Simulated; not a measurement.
# Rb2F8Au2, PBEsol with spin-orbit coupling: a self-consistent calculation at fixed positions

Program: an electronic-structure code (development build), plane waves with its own PAW datasets. The cell is strained, with displaced atoms. It was generated, and needn't be a real material.

## Input

Lengths are in Å, energies in eV and positions fractional. Keys for the starting density, mixing and convergence are left out.

```yaml
crystal:
  lattice:
    - [0.003182, 6.128451, -0.005903]
    - [6.137907, 0.003182, -0.003612]
    - [3.074008, 3.071476, -5.877252]
  atoms:
    - { symbol: Rb, position: [0.245338, 0.247638, 0.511083] }
    - { symbol: Rb, position: [0.73496, 0.740282, 0.507048] }
    - { symbol: F, position: [0.782559, 0.284201, 0.758578] }
    - { symbol: F, position: [0.285795, 0.461391, 0.759843] }
    - { symbol: F, position: [0.46074, 0.947225, 0.772512] }
    - { symbol: F, position: [0.934768, 0.769387, 0.782588] }
    - { symbol: F, position: [0.710792, 0.538947, 0.248376] }
    - { symbol: F, position: [0.212964, 0.728265, 0.241871] }
    - { symbol: F, position: [0.040666, 0.221128, 0.241224] }
    - { symbol: F, position: [0.545577, 0.044145, 0.235756] }
    - { symbol: Au, position: [0.487133, 0.995221, 0.006894] }
    - { symbol: Au, position: [0.996266, 0.483948, 0.019215] }
kpoints:
  mp_grid: { grid: [4, 4, 3], shift: [0.5, 0.5, 0.5] }
magnetization:
  noncollinear: true
  spin_orbit: true
scf:
  occupations: { method: cold, width: 0.0784 }
hamiltonian:
  pseudopotentials: { kind: paw_fr }
  xc: pbesol
basis:
  ecutwfc: 420
```

## Result

- Free energy: -38924.8626 eV per cell, -3243.7386 eV per atom (its zero depends on the PAW datasets)
- Energy extrapolated to zero smearing: -38924.8626 eV per cell
- Valence electrons: 112
- k-points at the start of the run: 24
- Spin: spinor wavefunctions, with every site's spin moment under 0.01 μB

Electrons near each atom are the smooth valence density's integral over a sphere (radii in Å: Rb 1.40, F 0.96, Au 1.40). The spheres may overlap, only waves up to 11 Å⁻¹ are summed, and the values aren't ionic charges.

| Atom | Electrons |
|---|---|
| Rb 1 | 7.48 |
| Rb 2 | 7.49 |
| F 3 | 6.63 |
| F 4 | 6.64 |
| F 5 | 6.68 |
| F 6 | 6.63 |
| F 7 | 6.65 |
| F 8 | 6.68 |
| F 9 | 6.71 |
| F 10 | 6.65 |
| Au 11 | 18.07 |
| Au 12 | 18.02 |

Long-wave Fourier components of the smooth valence density, as its integral over the cell times exp(-iG·r), in electrons:

| h k l | d, Å | Re | Im |
|---|---|---|---|
| 0 0 1 | 5.872 | 22.7 | -1.97 |
| 0 1 1 | 5.442 | 0.91 | 0.04 |
| 1 0 1 | 5.438 | -0.13 | -2.53 |
| 0 1 0 | 5.437 | -0.78 | -0.61 |
| 1 0 0 | 5.429 | -0.91 | 0.33 |
| 1 1 1 | 4.339 | -31.2 | -0.93 |
| 1 -1 0 | 4.335 | -30.5 | 0.90 |
| 1 1 2 | 3.493 | -36.5 | 1.16 |
| 1 -1 1 | 3.488 | -37.5 | 2.69 |
| 1 -1 -1 | 3.487 | -35.5 | -3.32 |
| 1 1 0 | 3.486 | -36.7 | -4.54 |
| 0 1 2 | 3.303 | -1.87 | 1.17 |
| 1 0 2 | 3.302 | -0.99 | -2.78 |
| 0 1 -1 | 3.299 | 1.88 | 0.00 |

This state isn't known to be the ground state.
